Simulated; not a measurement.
# BiRb, r2SCAN: a self-consistent calculation at fixed positions

Program: an electronic-structure code (development build), plane waves with its own PAW datasets. The cell is a known structure type with other elements put in, at an estimated volume. It was generated, and needn't be a real material.

## Input

Lengths are in Å, energies in eV and positions fractional. Keys for the starting density, mixing and convergence are left out.

```yaml
crystal:
  lattice:
    - [0.0, 3.446093, 3.446093]
    - [3.446093, 0.0, 3.446093]
    - [3.446093, 3.446093, 0.0]
  atoms:
    - { symbol: Bi, position: [0.0, 0.0, 0.0] }
    - { symbol: Rb, position: [0.5, 0.5, 0.5] }
kpoints:
  mp_grid: { grid: [5, 5, 5], shift: [0.0, 0.0, 0.0] }
magnetization:
  spin_polarized: false
scf:
  occupations: { method: fermi_dirac, width: 0.0264 }
  lower_state_search: "off"
hamiltonian:
  pseudopotentials: { kind: paw }
  xc: r2scan
basis:
  ecutwfc: 500
```

## Result

- Free energy: -15688.0902 eV per cell, -7844.0451 eV per atom (its zero depends on the PAW datasets)
- Energy extrapolated to zero smearing: -15688.0818 eV per cell
- Valence electrons: 24
- k-points at the start of the run: 10
- Spin: not polarised

Electrons near each atom are the smooth valence density's integral over a sphere (radii in Å: Bi 1.40, Rb 1.40). The spheres may overlap, only waves up to 11 Å⁻¹ are summed, and the values aren't ionic charges.

| Atom | Electrons |
|---|---|
| Bi 1 | 12.82 |
| Rb 2 | 7.53 |

Long-wave Fourier components of the smooth valence density, as its integral over the cell times exp(-iG·r), in electrons:

| h k l | d, Å | Re | Im |
|---|---|---|---|
| 0 0 1 | 3.979 | 4.59 | 0.00 |
| 0 1 0 | 3.979 | 4.59 | 0.00 |
| 1 0 0 | 3.979 | 4.59 | 0.00 |
| 1 1 1 | 3.979 | 4.59 | 0.00 |
| 0 1 1 | 3.446 | 13.9 | 0.00 |
| 1 0 1 | 3.446 | 13.9 | 0.00 |
| 1 1 0 | 3.446 | 13.9 | 0.00 |
| 0 1 -1 | 2.437 | 9.05 | 0.00 |
| 1 0 -1 | 2.437 | 9.05 | 0.00 |
| 1 1 2 | 2.437 | 9.05 | 0.00 |
| 1 -1 0 | 2.437 | 9.05 | 0.00 |
| 1 2 1 | 2.437 | 9.05 | 0.00 |
| 2 1 1 | 2.437 | 9.05 | 0.00 |
| 0 1 2 | 2.078 | 2.59 | 0.00 |

This state isn't known to be the ground state.
